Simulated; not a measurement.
# NEr, PBEsol +U: a self-consistent calculation at fixed positions

Program: an electronic-structure code (development build), plane waves with its own PAW datasets. The cell is strained, with displaced atoms. It was generated, and needn't be a real material.

## Input

Lengths are in Å, energies in eV and positions fractional. Keys for the starting density, mixing and convergence are left out.

```yaml
crystal:
  lattice:
    - [-0.00434, 2.418401, 2.411518]
    - [2.416364, -0.003226, 2.410403]
    - [2.412798, 2.41372, 0.000341]
  atoms:
    - { symbol: "N", position: [0.554578, 0.407648, 0.53037] }
    - { symbol: Er, position: [0.045287, 0.017721, 0.974822], spin: 3.0 }
kpoints:
  mp_grid: { grid: [6, 6, 6], shift: [0.0, 0.0, 0.0] }
magnetization:
  spin_polarized: true
scf:
  occupations: { method: fermi_dirac, width: 0.0253 }
hamiltonian:
  pseudopotentials: { kind: paw }
  xc: pbesol
  hubbard:
    projectors: all-electron-ortho-atomic
    sites: [{ species: Er, l: f, u_eff: 5.44 }]
    double_counting: amf
basis:
  ecutwfc: 420
```

## Result

- Free energy: -12359.5405 eV per cell, -6179.7703 eV per atom (its zero depends on the PAW datasets)
- Energy extrapolated to zero smearing: -12359.5405 eV per cell
- Valence electrons: 27
- k-points at the start of the run: 112
- Spin: collinear
- Total spin moment of the cell: about 1.0 μB

Electrons near each atom are the smooth valence density's integral over a sphere (radii in Å: N 1.02, Er 1.40). The spheres may overlap, only waves up to 11 Å⁻¹ are summed, and the values aren't ionic charges. The spin moments are the program's own, from other spheres that don't overlap.

| Atom | Electrons | Spin moment, μB |
|---|---|---|
| N 1 | 4.87 | -0.01 |
| Er 2 | 20.13 | 0.98 |

Eigenvalues of the Hubbard occupation matrices (spin up; spin down):

- Er 2 4f: 0.01 1.00 1.00 1.00 1.00 1.00 1.00; 0.01 0.01 1.00 1.00 1.00 1.00 1.00

Long-wave Fourier components of the smooth valence density, as its integral over the cell times exp(-iG·r), in electrons:

| h k l | d, Å | Re | Im |
|---|---|---|---|
| 1 0 0 | 2.793 | 10.1 | -2.74 |
| 0 1 0 | 2.791 | 10.9 | -3.33 |
| 1 1 1 | 2.786 | 10.0 | -3.38 |
| 0 0 1 | 2.785 | 10.3 | 2.78 |
| 1 0 1 | 2.418 | 14.5 | -3.00 |
| 0 1 1 | 2.417 | 14.8 | 1.66 |
| 1 1 0 | 2.411 | 13.9 | -3.99 |
| 1 -1 0 | 1.712 | 8.91 | -2.57 |
| 2 1 1 | 1.708 | 8.40 | -4.46 |
| 1 0 -1 | 1.707 | 8.75 | -3.69 |
| 0 1 -1 | 1.707 | 8.85 | -1.15 |
| 1 2 1 | 1.706 | 8.79 | -1.92 |
| 1 1 2 | 1.706 | 9.52 | -0.85 |
| 2 0 1 | 1.459 | 5.14 | -1.79 |

This state isn't known to be the ground state. An open f shell has many self-consistent states, and a run often ends in a higher one.
